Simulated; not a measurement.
# LuAl8Fe4, r2SCAN: a self-consistent calculation at fixed positions

Program: an electronic-structure code (development build), plane waves with its own PAW datasets. The cell is disordered. It was generated, and needn't be a real material.

## Input

Lengths are in Å, energies in eV and positions fractional. Keys for the starting density, mixing and convergence are left out.

```yaml
crystal:
  lattice:
    - [5.947846, 0.413649, -0.126172]
    - [0.370003, 5.060238, 0.832325]
    - [-0.692818, -1.030461, 6.452653]
  atoms:
    - { symbol: Lu, position: [0.118043, 0.374317, 0.214409] }
    - { symbol: Al, position: [0.57958, 0.339729, 0.161429] }
    - { symbol: Al, position: [0.508375, 0.125537, 0.456892] }
    - { symbol: Al, position: [0.430756, 0.99089, 0.021531] }
    - { symbol: Al, position: [0.604384, 0.549124, 0.615378] }
    - { symbol: Al, position: [0.33827, 0.250927, 0.737688] }
    - { symbol: Al, position: [0.457121, 0.724304, 0.298151] }
    - { symbol: Al, position: [0.775857, 0.928493, 0.254959] }
    - { symbol: Al, position: [0.297552, 0.688993, 0.796589] }
    - { symbol: Fe, position: [0.727445, 0.639131, 0.963381] }
    - { symbol: Fe, position: [0.947549, 0.259163, 0.58482] }
    - { symbol: Fe, position: [0.130964, 0.832533, 0.461522] }
    - { symbol: Fe, position: [0.042662, 0.902085, 0.011932] }
kpoints:
  mp_grid: { grid: [3, 4, 3], shift: [0.5, 0.5, 0.5] }
magnetization:
  spin_polarized: false
scf:
  occupations: { method: fermi_dirac }
  lower_state_search: "off"
hamiltonian:
  pseudopotentials: { kind: paw }
  xc: r2scan
basis:
  ecutwfc: 500
```

## Result

- Free energy: -36996.0147 eV per cell, -2845.8473 eV per atom (its zero depends on the PAW datasets)
- Energy extrapolated to zero smearing: -36995.7934 eV per cell
- Valence electrons: 113
- k-points at the start of the run: 18
- Spin: not polarised

Electrons near each atom are the smooth valence density's integral over a sphere (radii in Å: Lu 1.40, Al 1.40, Fe 1.40). The spheres may overlap, only waves up to 11 Å⁻¹ are summed, and the values aren't ionic charges.

| Atom | Electrons |
|---|---|
| Lu 1 | 23.03 |
| Al 2 | 2.88 |
| Al 3 | 2.72 |
| Al 4 | 3.12 |
| Al 5 | 2.60 |
| Al 6 | 2.63 |
| Al 7 | 3.02 |
| Al 8 | 2.91 |
| Al 9 | 2.69 |
| Fe 10 | 15.94 |
| Fe 11 | 15.51 |
| Fe 12 | 15.78 |
| Fe 13 | 15.74 |

Long-wave Fourier components of the smooth valence density, as its integral over the cell times exp(-iG·r), in electrons:

| h k l | d, Å | Re | Im |
|---|---|---|---|
| 0 0 1 | 6.508 | 6.44 | -17.2 |
| 1 0 0 | 5.851 | 41.5 | -11.1 |
| 0 1 0 | 5.093 | -5.43 | 2.25 |
| 1 0 -1 | 4.684 | 13.1 | 22.4 |
| 1 1 0 | 4.133 | 0.36 | -15.3 |
| 1 0 1 | 4.081 | -22.7 | 0.20 |
| 0 1 1 | 4.042 | -11.0 | 21.6 |
| 0 1 -1 | 3.980 | 0.12 | 7.76 |
| 1 1 -1 | 3.630 | -24.5 | -11.9 |
| 1 -1 0 | 3.604 | 9.21 | 1.67 |
| 1 1 1 | 3.363 | -6.29 | 16.3 |
| 1 -1 -1 | 3.290 | 13.4 | -11.4 |
| 0 0 2 | 3.254 | 21.2 | -9.65 |
| 1 -1 1 | 3.032 | 33.0 | -8.38 |

This state isn't known to be the ground state.
